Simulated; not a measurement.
# ScPd3B, a composed functional: a self-consistent calculation at fixed positions

Program: an electronic-structure code (development build), plane waves with its own PAW datasets. The cell is a known structure type with other elements put in, at an estimated volume. It was generated, and needn't be a real material.

## Input

Lengths are in Å, energies in eV and positions fractional. Keys for the starting density, mixing and convergence are left out.

```yaml
crystal:
  lattice:
    - [3.98558548, 0.0, 0.0]
    - [0.0, 3.98558548, 0.0]
    - [0.0, 0.0, 3.98558548]
  atoms:
    - { symbol: Sc, position: [0.0, 0.0, 0.0] }
    - { symbol: Pd, position: [0.0, 0.5, 0.5] }
    - { symbol: Pd, position: [0.5, 0.0, 0.5] }
    - { symbol: Pd, position: [0.5, 0.5, 0.0] }
    - { symbol: B, position: [0.5, 0.5, 0.5] }
kpoints:
  mp_grid: { grid: [5, 5, 5], shift: [0.0, 0.0, 0.0] }
magnetization:
  spin_polarized: false
scf:
  occupations: { method: fermi_dirac, width: 0.1137 }
  lower_state_search: "off"
hamiltonian:
  pseudopotentials: { kind: paw }
  xc:
    exchange: { pbe: { weight: 1.0, kappa: 1.059, mu: 0.1269 } }
    correlation: pbe
basis:
  ecutwfc: 420
```

## Result

- Free energy: -22970.4174 eV per cell, -4594.0835 eV per atom (its zero depends on the PAW datasets)
- Energy extrapolated to zero smearing: -22970.3436 eV per cell
- Valence electrons: 68
- k-points at the start of the run: 10
- Spin: not polarised

Electrons near each atom are the smooth valence density's integral over a sphere (radii in Å: Sc 1.40, Pd 1.40, B 1.15). The spheres may overlap, only waves up to 11 Å⁻¹ are summed, and the values aren't ionic charges.

| Atom | Electrons |
|---|---|
| Sc 1 | 9.68 |
| Pd 2 | 17.89 |
| Pd 3 | 17.89 |
| Pd 4 | 17.89 |
| B 5 | 3.92 |

Long-wave Fourier components of the smooth valence density, as its integral over the cell times exp(-iG·r), in electrons:

| h k l | d, Å | Re | Im |
|---|---|---|---|
| 0 0 1 | 3.986 | -8.08 | 0.00 |
| 0 1 0 | 3.986 | -8.08 | 0.00 |
| 1 0 0 | 3.986 | -8.08 | 0.00 |
| 0 1 1 | 2.818 | -3.89 | 0.00 |
| 0 1 -1 | 2.818 | -3.89 | 0.00 |
| 1 0 1 | 2.818 | -3.89 | 0.00 |
| 1 0 -1 | 2.818 | -3.89 | 0.00 |
| 1 1 0 | 2.818 | -3.89 | 0.00 |
| 1 -1 0 | 2.818 | -3.89 | 0.00 |
| 1 1 1 | 2.301 | 30.7 | 0.00 |
| 1 1 -1 | 2.301 | 30.7 | 0.00 |
| 1 -1 1 | 2.301 | 30.7 | 0.00 |
| 1 -1 -1 | 2.301 | 30.7 | 0.00 |
| 0 0 2 | 1.993 | 26.4 | 0.00 |

This state isn't known to be the ground state.
